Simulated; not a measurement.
# K6P4, r2SCAN: a self-consistent calculation at fixed positions

Program: an electronic-structure code (development build), plane waves with its own PAW datasets. The cell is a known structure type with other elements put in, then strained and with its atoms displaced. It was generated, and needn't be a real material.

## Input

Lengths are in Å, energies in eV and positions fractional. Keys for the starting density, mixing and convergence are left out.

```yaml
crystal:
  lattice:
    - [7.101881, 0.070846, 0.019502]
    - [0.070846, 7.104231, -0.027699]
    - [0.019502, -0.027699, 7.203655]
  atoms:
    - { symbol: K, position: [0.005775, 0.522497, 0.479833] }
    - { symbol: K, position: [0.983054, 0.517306, 0.9426] }
    - { symbol: K, position: [0.491682, 0.020657, 0.515067] }
    - { symbol: K, position: [0.002476, 0.024467, 0.496981] }
    - { symbol: K, position: [0.518454, 0.994548, 0.995605] }
    - { symbol: K, position: [0.508209, 0.54885, 0.00946] }
    - { symbol: P, position: [0.265022, 0.186797, 0.248518] }
    - { symbol: P, position: [0.252732, 0.775313, 0.784305] }
    - { symbol: P, position: [0.740519, 0.801616, 0.169022] }
    - { symbol: P, position: [0.6893, 0.23996, 0.714422] }
kpoints:
  mp_grid: { grid: [3, 3, 3], shift: [0.5, 0.0, 0.5] }
magnetization:
  spin_polarized: false
scf:
  occupations: { method: fermi_dirac }
  lower_state_search: "off"
hamiltonian:
  pseudopotentials: { kind: paw }
  xc: r2scan
basis:
  ecutwfc: 500
```

## Result

- Free energy: -12285.2519 eV per cell, -1228.5252 eV per atom (its zero depends on the PAW datasets)
- Energy extrapolated to zero smearing: -12284.8895 eV per cell
- Valence electrons: 74
- k-points at the start of the run: 14
- Spin: not polarised

Electrons near each atom are the smooth valence density's integral over a sphere (radii in Å: K 1.40, P 1.39). The spheres may overlap, only waves up to 11 Å⁻¹ are summed, and the values aren't ionic charges.

| Atom | Electrons |
|---|---|
| K 1 | 7.83 |
| K 2 | 7.88 |
| K 3 | 8.00 |
| K 4 | 7.90 |
| K 5 | 8.08 |
| K 6 | 7.94 |
| P 7 | 4.15 |
| P 8 | 4.18 |
| P 9 | 4.26 |
| P 10 | 4.20 |

Long-wave Fourier components of the smooth valence density, as its integral over the cell times exp(-iG·r), in electrons:

| h k l | d, Å | Re | Im |
|---|---|---|---|
| 0 0 1 | 7.203 | 1.79 | 2.50 |
| 0 1 0 | 7.103 | 4.51 | 2.43 |
| 1 0 0 | 7.101 | -2.46 | 1.03 |
| 0 1 -1 | 5.078 | -12.2 | 9.55 |
| 1 1 0 | 5.073 | -14.4 | -0.45 |
| 1 0 1 | 5.071 | -14.6 | 2.92 |
| 1 0 -1 | 5.043 | -13.7 | 2.65 |
| 0 1 1 | 5.038 | -12.7 | 5.20 |
| 1 -1 0 | 4.972 | -14.2 | -1.73 |
| 1 1 -1 | 4.151 | -0.48 | -10.8 |
| 1 1 1 | 4.144 | -2.73 | 6.37 |
| 1 -1 1 | 4.110 | 3.23 | -10.8 |
| 1 -1 -1 | 4.074 | 0.12 | 16.3 |
| 0 0 2 | 3.602 | 24.8 | 1.93 |

This state isn't known to be the ground state.
